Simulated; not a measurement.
# Al2F6, PBE: a self-consistent calculation at fixed positions

Program: an electronic-structure code (development build), plane waves with its own PAW datasets. The cell is strained, with displaced atoms. It was generated, and needn't be a real material.

## Input

Lengths are in Å, energies in eV and positions fractional. Keys for the starting density, mixing and convergence are left out.

```yaml
crystal:
  lattice:
    - [2.439356, 4.245198, 0.013026]
    - [-2.490827, 4.274915, 0.009566]
    - [0.020072, -2.829049, 4.212926]
  atoms:
    - { symbol: Al, position: [0.016214, 0.984275, 0.995395] }
    - { symbol: F, position: [0.182184, 0.33337, 0.265627] }
    - { symbol: F, position: [0.743634, 0.16095, 0.253862] }
    - { symbol: F, position: [0.351409, 0.719851, 0.265819] }
    - { symbol: F, position: [0.827341, 0.657708, 0.725172] }
    - { symbol: F, position: [0.230081, 0.858732, 0.762109] }
    - { symbol: F, position: [0.679032, 0.230097, 0.759318] }
    - { symbol: Al, position: [0.517025, 0.490515, 0.49109] }
kpoints:
  mp_grid: { grid: [5, 5, 4], shift: [0.5, 0.0, 0.5] }
magnetization:
  spin_polarized: false
scf:
  occupations: { method: fermi_dirac }
  lower_state_search: "off"
hamiltonian:
  pseudopotentials: { kind: paw }
  xc: pbe
basis:
  ecutwfc: 420
```

## Result

- Free energy: -5935.8458 eV per cell, -741.9807 eV per atom (its zero depends on the PAW datasets)
- Energy extrapolated to zero smearing: -5935.8458 eV per cell
- Valence electrons: 48
- k-points at the start of the run: 50
- Spin: not polarised

Electrons near each atom are the smooth valence density's integral over a sphere (radii in Å: Al 1.40, F 0.96). The spheres may overlap, only waves up to 11 Å⁻¹ are summed, and the values aren't ionic charges.

| Atom | Electrons |
|---|---|
| Al 1 | 4.47 |
| F 2 | 6.81 |
| F 3 | 6.83 |
| F 4 | 6.85 |
| F 5 | 6.84 |
| F 6 | 6.84 |
| F 7 | 6.81 |
| Al 8 | 5.24 |

Long-wave Fourier components of the smooth valence density, as the integral over the cell of the density times exp(-iG·r), in electrons:

| h k l | d, Å | Re | Im |
|---|---|---|---|
| 0 0 1 | 4.220 | -1.54 | -0.06 |
| 0 1 0 | 4.064 | 0.30 | -0.71 |
| 1 1 -1 | 4.031 | -0.35 | 0.38 |
| 1 0 0 | 4.029 | -0.40 | 0.52 |
| 0 1 -1 | 3.549 | 10.4 | -2.93 |
| 1 1 0 | 3.543 | 9.73 | 0.83 |
| 1 0 -1 | 3.519 | 9.65 | -2.57 |
| 0 1 1 | 2.549 | -5.45 | 1.33 |
| 1 0 1 | 2.542 | -7.52 | 1.84 |
| 1 1 -2 | 2.534 | -7.17 | -3.74 |
| 1 2 -1 | 2.474 | -12.8 | -2.59 |
| 1 -1 0 | 2.465 | -10.1 | 0.59 |
| 2 1 -1 | 2.448 | -11.7 | -0.68 |
| 1 1 1 | 2.182 | 2.53 | -0.05 |

This state isn't known to be the ground state.
